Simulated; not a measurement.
# Cd2O2Cl2H2, r2SCAN: a self-consistent calculation at fixed positions

Program: an electronic-structure code (development build), plane waves with its own PAW datasets. The cell is strained, with displaced atoms. It was generated, and needn't be a real material.

## Input

Lengths are in Å, energies in eV and positions fractional. Keys for the starting density, mixing and convergence are left out.

```yaml
crystal:
  lattice:
    - [3.650515, -0.014099, -0.005575]
    - [-1.837467, 3.203781, -0.002625]
    - [-0.015564, -0.017448, 10.24643]
  atoms:
    - { symbol: Cd, position: [0.340811, 0.678867, 0.00876] }
    - { symbol: Cd, position: [0.674747, 0.348867, 0.504938] }
    - { symbol: O, position: [0.001608, 0.997256, 0.090675] }
    - { symbol: O, position: [0.979999, 0.002248, 0.583025] }
    - { symbol: Cl, position: [0.344904, 0.675858, 0.345801] }
    - { symbol: Cl, position: [0.675142, 0.333413, 0.845231] }
    - { symbol: H, position: [0.00576, 0.003841, 0.185459] }
    - { symbol: H, position: [0.002006, 0.002276, 0.677774] }
kpoints:
  mp_grid: { grid: [6, 6, 2], shift: [0.5, 0.5, 0.0] }
magnetization:
  spin_polarized: false
scf:
  occupations: { method: cold, width: 0.0207 }
  lower_state_search: "off"
hamiltonian:
  pseudopotentials: { kind: paw }
  xc: r2scan
basis:
  ecutwfc: 500
```

## Result

- Free energy: -19877.4950 eV per cell, -2484.6869 eV per atom (its zero depends on the PAW datasets)
- Energy extrapolated to zero smearing: -19877.4950 eV per cell
- Valence electrons: 68
- k-points at the start of the run: 36
- Spin: not polarised

Electrons near each atom are the smooth valence density's integral over a sphere (radii in Å: Cd 1.40, O 0.95, Cl 1.28, H 0.66). The spheres may overlap, only waves up to 11 Å⁻¹ are summed, and the values aren't ionic charges.

| Atom | Electrons |
|---|---|
| Cd 1 | 18.61 |
| Cd 2 | 18.64 |
| O 3 | 5.85 |
| O 4 | 5.85 |
| Cl 5 | 6.27 |
| Cl 6 | 6.25 |
| H 7 | 1.04 |
| H 8 | 1.03 |

Long-wave Fourier components of the smooth valence density, as its integral over the cell times exp(-iG·r), in electrons:

| h k l | d, Å | Re | Im |
|---|---|---|---|
| 0 0 1 | 10.246 | -0.23 | -0.71 |
| 0 0 2 | 5.123 | 34.0 | -3.43 |
| 0 0 3 | 3.415 | -0.84 | -0.96 |
| 0 1 0 | 3.197 | -7.38 | 1.34 |
| 1 -1 0 | 3.181 | -7.28 | 0.13 |
| 1 0 0 | 3.160 | -7.32 | 1.43 |
| 0 1 -1 | 3.055 | -4.51 | 20.1 |
| 0 1 1 | 3.049 | 8.11 | 19.5 |
| 1 -1 -1 | 3.038 | -6.77 | 19.6 |
| 1 -1 1 | 3.037 | 4.55 | 19.2 |
| 1 0 -1 | 3.023 | 5.35 | -20.8 |
| 1 0 1 | 3.016 | -7.35 | -20.1 |
| 0 1 -2 | 2.716 | -8.87 | 10.9 |
| 0 1 2 | 2.708 | -7.81 | -8.76 |

This state isn't known to be the ground state.
